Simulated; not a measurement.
# Ba2O6MnW, r2SCAN: a self-consistent calculation at fixed positions

Program: an electronic-structure code (development build), plane waves with its own PAW datasets. The cell is strained, with displaced atoms. It was generated, and needn't be a real material.

## Input

Lengths are in Å, energies in eV and positions fractional. Keys for the starting density, mixing and convergence are left out.

```yaml
crystal:
  lattice:
    - [0.07627, 4.069258, 4.080318]
    - [4.193027, -0.002717, 4.159305]
    - [4.122946, 4.078163, 0.067365]
  atoms:
    - { symbol: Ba, position: [0.245954, 0.24856, 0.243967] }
    - { symbol: Ba, position: [0.729157, 0.765461, 0.748741] }
    - { symbol: O, position: [0.673852, 0.296681, 0.247577] }
    - { symbol: O, position: [0.232649, 0.735081, 0.260663] }
    - { symbol: O, position: [0.263136, 0.731519, 0.749352] }
    - { symbol: O, position: [0.771051, 0.212573, 0.767396] }
    - { symbol: O, position: [0.224235, 0.254505, 0.70964] }
    - { symbol: O, position: [0.754097, 0.781065, 0.237964] }
    - { symbol: Mn, position: [0.017519, 0.034019, 0.957967] }
    - { symbol: W, position: [0.506447, 0.479245, 0.555463] }
kpoints:
  mp_grid: { grid: [4, 4, 4], shift: [0.5, 0.5, 0.0] }
magnetization:
  spin_polarized: false
scf:
  occupations: { method: fermi_dirac }
  lower_state_search: "off"
hamiltonian:
  pseudopotentials: { kind: paw }
  xc: r2scan
basis:
  ecutwfc: 500
```

## Result

- Free energy: -29647.5006 eV per cell, -2964.7501 eV per atom (its zero depends on the PAW datasets)
- Energy extrapolated to zero smearing: -29647.4158 eV per cell
- Valence electrons: 85
- k-points at the start of the run: 32
- Spin: not polarised

Electrons near each atom are the smooth valence density's integral over a sphere (radii in Å: Ba 1.40, O 0.95, Mn 1.40, W 1.40). The spheres may overlap, only waves up to 11 Å⁻¹ are summed, and the values aren't ionic charges.

| Atom | Electrons |
|---|---|
| Ba 1 | 7.41 |
| Ba 2 | 7.40 |
| O 3 | 5.64 |
| O 4 | 5.61 |
| O 5 | 5.77 |
| O 6 | 5.79 |
| O 7 | 5.76 |
| O 8 | 5.61 |
| Mn 9 | 15.39 |
| W 10 | 12.64 |

Long-wave Fourier components of the smooth valence density, as the integral over the cell of the density times exp(-iG·r), in electrons:

| h k l | d, Å | Re | Im |
|---|---|---|---|
| 0 1 0 | 4.784 | 2.20 | -3.69 |
| 1 1 1 | 4.780 | 6.95 | 2.20 |
| 0 0 1 | 4.677 | 2.04 | 6.24 |
| 1 0 0 | 4.663 | 0.99 | -1.53 |
| 0 1 1 | 4.118 | 20.9 | 0.93 |
| 1 1 0 | 4.084 | 20.3 | -0.15 |
| 1 0 1 | 4.075 | 19.2 | 2.64 |
| 1 2 1 | 2.953 | 14.8 | -1.94 |
| 1 1 2 | 2.899 | 12.3 | 0.01 |
| 1 -1 0 | 2.894 | 15.8 | 1.52 |
| 0 1 -1 | 2.889 | 12.9 | -2.54 |
| 2 1 1 | 2.881 | 13.8 | -2.35 |
| 1 0 -1 | 2.849 | 13.5 | -1.34 |
| 1 2 2 | 2.504 | 8.79 | 3.27 |

This state isn't known to be the ground state. Spin polarisation was switched off, and a magnetic state may lie much lower.
